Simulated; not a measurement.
# Ni2Sb2Mn2, PBE: a self-consistent calculation at fixed positions

Program: an electronic-structure code (development build), plane waves with its own PAW datasets. The cell is strained, with displaced atoms. It was generated, and needn't be a real material.

## Input

Lengths are in Å, energies in eV and positions fractional. Keys for the starting density, mixing and convergence are left out.

```yaml
crystal:
  lattice:
    - [-2.964697, 5.929846, 2.964656]
    - [2.965217, -7.7e-05, 2.96533]
    - [2.965143, 2.965148, -3.0e-06]
  atoms:
    - { symbol: Ni, position: [0.131835, 0.379595, 0.253606] }
    - { symbol: Ni, position: [0.636577, 0.87701, 0.242984] }
    - { symbol: Sb, position: [0.252487, 0.759593, 0.481852] }
    - { symbol: Sb, position: [0.749812, 0.27214, 0.49382] }
    - { symbol: Mn, position: [0.997883, 0.002111, 0.998524] }
    - { symbol: Mn, position: [0.503098, 0.489072, 0.010214] }
kpoints:
  mp_grid: { grid: [3, 5, 5], shift: [0.0, 0.0, 0.0] }
magnetization:
  spin_polarized: false
scf:
  occupations: { method: gaussian, width: 0.0304 }
  lower_state_search: "off"
hamiltonian:
  pseudopotentials: { kind: paw }
  xc: pbe
basis:
  ecutwfc: 420
```

## Result

- Free energy: -32443.6636 eV per cell, -5407.2773 eV per atom (its zero depends on the PAW datasets)
- Energy extrapolated to zero smearing: -32443.6612 eV per cell
- Valence electrons: 96
- k-points at the start of the run: 38
- Spin: not polarised

Electrons near each atom are the smooth valence density's integral over a sphere (radii in Å: Ni 1.38, Sb 1.40, Mn 1.40). The spheres may overlap, only waves up to 11 Å⁻¹ are summed, and the values aren't ionic charges.

| Atom | Electrons |
|---|---|
| Ni 1 | 17.97 |
| Ni 2 | 18.02 |
| Sb 3 | 13.26 |
| Sb 4 | 13.29 |
| Mn 5 | 14.38 |
| Mn 6 | 14.38 |

Long-wave Fourier components of the smooth valence density, as its integral over the cell times exp(-iG·r), in electrons:

| h k l | d, Å | Re | Im |
|---|---|---|---|
| 1 0 0 | 6.847 | 0.16 | 0.79 |
| 0 1 0 | 3.576 | -0.94 | -0.69 |
| 1 0 1 | 3.576 | -0.92 | 1.58 |
| 0 1 1 | 3.576 | 2.43 | 0.73 |
| 1 -1 0 | 3.424 | 3.96 | 26.3 |
| 0 0 1 | 3.424 | 3.17 | -31.0 |
| 1 1 1 | 3.424 | 4.83 | 29.3 |
| 2 0 0 | 3.424 | -0.53 | -28.5 |
| 1 1 0 | 2.965 | 11.0 | 0.79 |
| 2 0 1 | 2.965 | 11.1 | 3.24 |
| 1 -1 -1 | 2.965 | 11.1 | 1.51 |
| 2 -1 0 | 2.721 | 0.33 | 2.29 |
| 1 0 -1 | 2.721 | -0.07 | 0.49 |
| 2 1 1 | 2.721 | -0.80 | 0.34 |

This state isn't known to be the ground state.
